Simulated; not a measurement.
# InAu2, PBE: a self-consistent calculation at fixed positions

Program: an electronic-structure code (development build), plane waves with its own PAW datasets. The system is an isolated atom, molecule or cluster in a periodic box.

## Input

Lengths are in Å, energies in eV and positions fractional. Keys for the starting density, mixing and convergence are left out.

```yaml
crystal:
  lattice:
    - [11.413867, 0.0, 0.0]
    - [0.0, 11.413867, 0.0]
    - [0.0, 0.0, 11.413867]
  atoms:
    - { symbol: In, position: [0.5, 0.5, 0.5] }
    - { symbol: Au, position: [0.365508161, 0.365508161, 0.634491839] }
    - { symbol: Au, position: [0.365508161, 0.634491839, 0.634491839] }
kpoints:
  mp_grid: { grid: [1, 1, 1], shift: [0.0, 0.0, 0.0] }
magnetization:
  spin_polarized: false
scf:
  occupations: { method: fermi_dirac, width: 0.0603 }
  lower_state_search: "off"
hamiltonian:
  pseudopotentials: { kind: paw }
  xc: pbe
basis:
  ecutwfc: 420
```

## Result

- Free energy: -31892.6235 eV per cell, -10630.8745 eV per atom (its zero depends on the PAW datasets)
- Energy extrapolated to zero smearing: -31892.5773 eV per cell
- Valence electrons: 51
- k-points at the start of the run: 1
- Spin: not polarised

Electrons near each atom are the smooth valence density's integral over a sphere (radii in Å: In 1.40, Au 1.40). The spheres may overlap, only waves up to 11 Å⁻¹ are summed, and the values aren't ionic charges.

| Atom | Electrons |
|---|---|
| In 1 | 11.38 |
| Au 2 | 17.67 |
| Au 3 | 17.67 |

Long-wave Fourier components of the smooth valence density, as its integral over the cell times exp(-iG·r), in electrons:

| h k l | d, Å | Re | Im |
|---|---|---|---|
| 0 0 1 | 11.414 | -36.7 | 27.5 |
| 0 1 0 | 11.414 | -36.7 | 0.00 |
| 1 0 0 | 11.414 | -36.7 | -27.5 |
| 0 1 1 | 8.071 | 27.4 | -17.6 |
| 0 1 -1 | 8.071 | 27.4 | 17.6 |
| 1 0 1 | 8.071 | 47.2 | 0.00 |
| 1 0 -1 | 8.071 | 7.49 | 35.1 |
| 1 1 0 | 8.071 | 27.4 | 17.6 |
| 1 -1 0 | 8.071 | 27.4 | 17.6 |
| 1 1 1 | 6.590 | -34.0 | 0.00 |
| 1 1 -1 | 6.590 | -8.47 | -22.5 |
| 1 -1 1 | 6.590 | -34.0 | 0.00 |
| 1 -1 -1 | 6.590 | -8.47 | -22.5 |
| 0 0 2 | 5.707 | 6.95 | -32.7 |

This state isn't known to be the ground state.
